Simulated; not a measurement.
# V3GaF6, B3LYP5: a self-consistent calculation at fixed positions

Program: an electronic-structure code (development build), plane waves with its own PAW datasets. The cell is a known structure type with other elements put in, at an estimated volume. It was generated, and needn't be a real material.

## Input

Lengths are in Å, energies in eV and positions fractional. Keys for the starting density, mixing and convergence are left out.

```yaml
crystal:
  lattice:
    - [0.0, 3.713854, 3.713854]
    - [3.713854, 0.0, 3.713854]
    - [3.713854, 3.713854, 0.0]
  atoms:
    - { symbol: V, position: [0.25, 0.25, 0.25] }
    - { symbol: V, position: [0.75, 0.75, 0.75] }
    - { symbol: V, position: [0.0, 0.0, 0.0] }
    - { symbol: Ga, position: [0.5, 0.5, 0.5] }
    - { symbol: F, position: [0.7098, 0.2902, 0.2902] }
    - { symbol: F, position: [0.2902, 0.7098, 0.2902] }
    - { symbol: F, position: [0.2902, 0.7098, 0.7098] }
    - { symbol: F, position: [0.7098, 0.2902, 0.7098] }
    - { symbol: F, position: [0.2902, 0.2902, 0.7098] }
    - { symbol: F, position: [0.7098, 0.7098, 0.2902] }
kpoints:
  mp_grid: { grid: [3, 3, 3], shift: [0, 0, 0] }
magnetization:
  spin_polarized: false
scf:
  occupations: { method: fermi_dirac }
hamiltonian:
  pseudopotentials: { kind: paw }
  xc: b3lyp5
basis:
  ecutwfc: 420
```

## Result

The hybrid ran on the mesh above. Its free energy and density were then corrected to a 4×4×4 mesh, by adding the change that a BLYP run showed between the two meshes.

- Free energy: -17373.0618 eV per cell, -1737.3062 eV per atom (its zero depends on the PAW datasets)
- Valence electrons: 94
- k-points at the start of the run: 4
- Spin: not polarised

Electrons near each atom are the smooth valence density's integral over a sphere (radii in Å: V 1.40, Ga 1.40, F 0.96). The spheres may overlap, only waves up to 11 Å⁻¹ are summed, and the values aren't ionic charges.

| Atom | Electrons |
|---|---|
| V 1 | 11.78 |
| V 2 | 11.78 |
| V 3 | 12.32 |
| Ga 4 | 21.38 |
| F 5 | 7.04 |
| F 6 | 7.04 |
| F 7 | 7.04 |
| F 8 | 7.04 |
| F 9 | 7.04 |
| F 10 | 7.04 |

Long-wave Fourier components of the smooth valence density, as its integral over the cell times exp(-iG·r), in electrons:

| h k l | d, Å | Re | Im |
|---|---|---|---|
| 0 0 1 | 4.288 | -9.56 | 0.00 |
| 0 1 0 | 4.288 | -9.56 | 0.00 |
| 1 0 0 | 4.288 | -9.56 | 0.00 |
| 1 1 1 | 4.288 | -9.56 | 0.00 |
| 0 1 1 | 3.714 | 13.8 | 0.00 |
| 1 0 1 | 3.714 | 13.8 | 0.00 |
| 1 1 0 | 3.714 | 13.8 | 0.00 |
| 0 1 -1 | 2.626 | 23.8 | 0.00 |
| 1 0 -1 | 2.626 | 23.8 | 0.00 |
| 1 1 2 | 2.626 | 23.8 | 0.00 |
| 1 2 1 | 2.626 | 23.8 | 0.00 |
| 1 -1 0 | 2.626 | 23.8 | 0.00 |
| 2 1 1 | 2.626 | 23.8 | 0.00 |
| 0 1 2 | 2.240 | 0.65 | 0.00 |

This state isn't known to be the ground state.
